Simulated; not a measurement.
# SrGaHB, PBE: a self-consistent calculation at fixed positions

Program: an electronic-structure code (development build), plane waves with its own PAW datasets. The cell is a known structure type with other elements put in, then strained and with its atoms displaced. It was generated, and needn't be a real material.

## Input

Lengths are in Å, energies in eV and positions fractional. Keys for the starting density, mixing and convergence are left out.

```yaml
crystal:
  lattice:
    - [1.934488, 3.269766, 0.191833]
    - [-2.167973, 3.404568, 0.182211]
    - [0.011493, 0.257948, 5.031387]
  atoms:
    - { symbol: Sr, position: [0.975574, 0.028452, 0.036854] }
    - { symbol: Ga, position: [0.659902, 0.659615, 0.578569] }
    - { symbol: H, position: [0.614885, 0.669025, 0.93524] }
    - { symbol: B, position: [0.306673, 0.285099, 0.438031] }
kpoints:
  mp_grid: { grid: [5, 5, 4], shift: [0.5, 0.0, 0.5] }
magnetization:
  spin_polarized: false
scf:
  occupations: { method: fermi_dirac }
  lower_state_search: "off"
hamiltonian:
  pseudopotentials: { kind: paw }
  xc: pbe
basis:
  ecutwfc: 420
```

## Result

- Free energy: -7498.3775 eV per cell, -1874.5944 eV per atom (its zero depends on the PAW datasets)
- Energy extrapolated to zero smearing: -7498.3368 eV per cell
- Valence electrons: 27
- k-points at the start of the run: 50
- Spin: not polarised

Electrons near each atom are the smooth valence density's integral over a sphere (radii in Å: Sr 1.40, Ga 1.40, H 0.66, B 1.15). The spheres may overlap, only waves up to 11 Å⁻¹ are summed, and the values aren't ionic charges.

| Atom | Electrons |
|---|---|
| Sr 1 | 8.10 |
| Ga 2 | 12.04 |
| H 3 | 0.69 |
| B 4 | 2.37 |

Long-wave Fourier components of the smooth valence density, as its integral over the cell times exp(-iG·r), in electrons:

| h k l | d, Å | Re | Im |
|---|---|---|---|
| 0 0 1 | 5.009 | -4.17 | 3.06 |
| 0 1 0 | 3.596 | -0.60 | 6.30 |
| 1 0 0 | 3.383 | -1.13 | 7.89 |
| 1 1 0 | 3.317 | -0.39 | -8.67 |
| 0 1 1 | 2.992 | 4.05 | -9.10 |
| 1 1 1 | 2.914 | 12.9 | 3.28 |
| 1 0 1 | 2.889 | 4.29 | -7.70 |
| 0 1 -1 | 2.856 | 12.6 | -2.39 |
| 1 0 -1 | 2.725 | 11.7 | -1.28 |
| 1 1 -1 | 2.639 | 3.51 | 7.80 |
| 0 0 2 | 2.505 | 8.72 | -7.34 |
| 1 1 2 | 2.111 | -4.91 | -2.90 |
| 0 1 2 | 2.104 | 4.81 | 4.81 |
| 1 0 2 | 2.077 | 5.08 | 5.32 |

This state isn't known to be the ground state.
